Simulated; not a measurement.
# Ge2I4, HSE06: a self-consistent calculation at fixed positions

Program: an electronic-structure code (development build), plane waves with its own PAW datasets. The cell is strained, with displaced atoms. It was generated, and needn't be a real material.

## Input

Lengths are in Å, energies in eV and positions fractional. Keys for the starting density, mixing and convergence are left out.

```yaml
crystal:
  lattice:
    - [6.207641, 3.557078, -0.017675]
    - [-2.071554, 3.561132, 0.021957]
    - [-0.032579, 0.022874, 6.670304]
  atoms:
    - { symbol: Ge, position: [0.000131, 0.987523, 0.996666] }
    - { symbol: Ge, position: [0.508274, 0.502481, 0.996539] }
    - { symbol: I, position: [0.160489, 0.51732, 0.255432] }
    - { symbol: I, position: [0.667926, 0.002653, 0.256989] }
    - { symbol: I, position: [0.335191, 0.988384, 0.758254] }
    - { symbol: I, position: [0.838614, 0.493463, 0.738028] }
kpoints:
  mp_grid: { grid: [2, 3, 2], shift: [0, 0, 0] }
magnetization:
  spin_polarized: false
scf:
  occupations: { method: fermi_dirac }
hamiltonian:
  pseudopotentials: { kind: paw }
  xc: hse06
basis:
  ecutwfc: 420
```

## Result

The hybrid ran on the mesh above. Its free energy and density were then corrected to a 3×5×3 mesh, by adding the change that a PBE run showed between the two meshes.

- Free energy: -38663.4233 eV per cell, -6443.9039 eV per atom (its zero depends on the PAW datasets)
- Valence electrons: 96
- k-points at the start of the run: 8
- Spin: not polarised

Electrons near each atom are the smooth valence density's integral over a sphere (radii in Å: Ge 1.40, I 1.40). The spheres may overlap, only waves up to 11 Å⁻¹ are summed, and the values aren't ionic charges.

| Atom | Electrons |
|---|---|
| Ge 1 | 12.54 |
| Ge 2 | 12.53 |
| I 3 | 15.10 |
| I 4 | 15.10 |
| I 5 | 15.11 |
| I 6 | 15.10 |

Long-wave Fourier components of the smooth valence density, as its integral over the cell times exp(-iG·r), in electrons:

| h k l | d, Å | Re | Im |
|---|---|---|---|
| 1 0 0 | 7.154 | 0.92 | 0.85 |
| 0 0 1 | 6.670 | 23.7 | 0.46 |
| 1 0 -1 | 4.891 | -1.31 | -0.69 |
| 1 0 1 | 4.867 | -0.36 | -1.32 |
| 0 1 0 | 4.120 | 0.02 | 2.60 |
| 1 -1 0 | 3.580 | -5.37 | -1.22 |
| 2 0 0 | 3.577 | -0.78 | -0.92 |
| 1 1 0 | 3.560 | -0.63 | 0.24 |
| 0 1 1 | 3.522 | 1.98 | 0.92 |
| 0 1 -1 | 3.488 | 0.64 | 1.06 |
| 0 0 2 | 3.335 | -23.6 | 2.07 |
| 1 -1 -1 | 3.170 | -14.6 | -1.99 |
| 2 0 -1 | 3.159 | 57.3 | -1.21 |
| 1 1 1 | 3.150 | 57.3 | -0.24 |

This state isn't known to be the ground state.
